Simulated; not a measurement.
# Ge4Ni2Tb2, PBE: a self-consistent calculation at fixed positions

Program: an electronic-structure code (development build), plane waves with its own PAW datasets. The cell matches entry 1539635 of the Crystallography Open Database, at 1.028 times its volume per atom.

## Input

Lengths are in Å, energies in eV and positions fractional. Keys for the starting density, mixing and convergence are left out.

```yaml
crystal:
  lattice:
    - [2.07789326, 8.27473813, 0.0]
    - [2.07789326, -8.27473813, 0.0]
    - [0.0, 0.0, -4.07807998]
  atoms:
    - { symbol: Ge, position: [0.4508, 0.5492, 0.75] }
    - { symbol: Ge, position: [0.5492, 0.4508, 0.25] }
    - { symbol: Ge, position: [0.7482, 0.2518, 0.75] }
    - { symbol: Ge, position: [0.2518, 0.7482, 0.25] }
    - { symbol: Ni, position: [0.3167, 0.6833, 0.75], spin: 2.0 }
    - { symbol: Ni, position: [0.6833, 0.3167, 0.25], spin: -2.0 }
    - { symbol: Tb, position: [0.105, 0.895, 0.75], spin: 6.0 }
    - { symbol: Tb, position: [0.895, 0.105, 0.25], spin: -6.0 }
kpoints:
  mp_grid: { grid: [5, 5, 5], shift: [0.5, 0.5, 0.0] }
magnetization:
  spin_polarized: true
scf:
  occupations: { method: fermi_dirac, width: 0.0888 }
hamiltonian:
  pseudopotentials: { kind: paw }
  xc: pbe
basis:
  ecutwfc: 420
```

## Result

- Free energy: -48752.2781 eV per cell, -6094.0348 eV per atom (its zero depends on the PAW datasets)
- Energy extrapolated to zero smearing: -48752.1002 eV per cell
- Valence electrons: 130
- k-points at the start of the run: 63 (the crystal's symmetry wasn't imposed)
- Spin: collinear
- Total spin moment of the cell: about 0.0 μB

Electrons near each atom are the smooth valence density's integral over a sphere (radii in Å: Ge 1.40, Ni 1.38, Tb 1.40). The spheres may overlap, only waves up to 11 Å⁻¹ are summed, and the values aren't ionic charges. The spin moments are the program's own, from other spheres that don't overlap.

| Atom | Electrons | Spin moment, μB |
|---|---|---|
| Ge 1 | 13.16 | 0.00 |
| Ge 2 | 13.16 | 0.00 |
| Ge 3 | 13.27 | 0.00 |
| Ge 4 | 13.27 | 0.00 |
| Ni 5 | 18.16 | 0.00 |
| Ni 6 | 18.16 | 0.00 |
| Tb 7 | 16.85 | 5.84 |
| Tb 8 | 16.85 | -5.84 |

Long-wave Fourier components of the smooth valence density, as its integral over the cell times exp(-iG·r), in electrons:

| h k l | d, Å | Re | Im |
|---|---|---|---|
| 1 -1 0 | 8.275 | -19.3 | 0.00 |
| 2 -2 0 | 4.137 | 1.81 | 0.00 |
| 1 0 0 | 4.031 | -11.9 | 0.00 |
| 0 1 0 | 4.031 | -11.9 | 0.00 |
| 1 -1 1 | 3.658 | -8.50 | 0.00 |
| 1 -1 -1 | 3.658 | 8.50 | 0.00 |
| 2 -1 0 | 3.319 | 5.82 | 0.00 |
| 1 -2 0 | 3.319 | 5.82 | 0.00 |
| 2 -2 1 | 2.904 | 18.6 | 0.00 |
| 2 -2 -1 | 2.904 | -18.6 | 0.00 |
| 0 1 1 | 2.867 | -24.8 | 0.00 |
| 0 1 -1 | 2.867 | 24.8 | 0.00 |
| 1 0 1 | 2.867 | 24.8 | 0.00 |
| 1 0 -1 | 2.867 | -24.8 | 0.00 |

This state isn't known to be the ground state. An open f shell has many self-consistent states, and a run often ends in a higher one.
